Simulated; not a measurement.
# Rb4Zr, PBE: a self-consistent calculation at fixed positions

Program: an electronic-structure code (development build), plane waves with its own PAW datasets. The cell is a crystal's, with a point defect. It was generated, and needn't be a real material.

## Input

Lengths are in Å, energies in eV and positions fractional. Keys for the starting density, mixing and convergence are left out.

```yaml
crystal:
  lattice:
    - [3.436946, 5.948248, 0.000752]
    - [3.437566, -5.948606, -0.000959]
    - [0.000219, -0.001043, -7.251398]
  atoms:
    - { symbol: Rb, position: [0.674687, 0.316276, 0.749143] }
    - { symbol: Rb, position: [0.344347, 0.647465, 0.21866] }
    - { symbol: Zr, position: [0.730063, 0.386486, 0.202068] }
    - { symbol: Rb, position: [0.89698, 0.876317, 0.982523] }
    - { symbol: Rb, position: [0.992814, 0.939672, 0.440037] }
kpoints:
  mp_grid: { grid: [3, 3, 3], shift: [0.5, 0.5, 0.5] }
magnetization:
  spin_polarized: false
scf:
  occupations: { method: fermi_dirac }
  lower_state_search: "off"
hamiltonian:
  pseudopotentials: { kind: paw }
  xc: pbe
basis:
  ecutwfc: 420
```

## Result

- Free energy: -17247.5497 eV per cell, -3449.5099 eV per atom (its zero depends on the PAW datasets)
- Energy extrapolated to zero smearing: -17247.3157 eV per cell
- Valence electrons: 48
- k-points at the start of the run: 14
- Spin: not polarised

Electrons near each atom are the smooth valence density's integral over a sphere (radii in Å: Rb 1.40, Zr 1.40). The spheres may overlap, only waves up to 11 Å⁻¹ are summed, and the values aren't ionic charges.

| Atom | Electrons |
|---|---|
| Rb 1 | 7.47 |
| Rb 2 | 7.46 |
| Zr 3 | 9.87 |
| Rb 4 | 7.49 |
| Rb 5 | 7.46 |

Long-wave Fourier components of the smooth valence density, as its integral over the cell times exp(-iG·r), in electrons:

| h k l | d, Å | Re | Im |
|---|---|---|---|
| 0 0 1 | 7.251 | 5.06 | -11.9 |
| 0 1 0 | 5.952 | -3.02 | 0.29 |
| 1 0 0 | 5.952 | 4.26 | 14.6 |
| 1 -1 0 | 5.948 | 1.41 | -10.1 |
| 0 1 1 | 4.601 | 1.94 | 7.12 |
| 1 0 -1 | 4.601 | 0.81 | 5.00 |
| 0 1 -1 | 4.601 | -9.09 | -4.15 |
| 1 0 1 | 4.600 | -4.36 | 4.71 |
| 1 -1 -1 | 4.600 | -4.07 | -1.00 |
| 1 -1 1 | 4.598 | 1.84 | 1.24 |
| 0 0 2 | 3.626 | -6.81 | -1.46 |
| 1 1 0 | 3.437 | 19.8 | 2.74 |
| 1 -2 0 | 3.435 | 22.3 | -7.80 |
| 2 -1 0 | 3.435 | 24.2 | -4.22 |

This state isn't known to be the ground state.
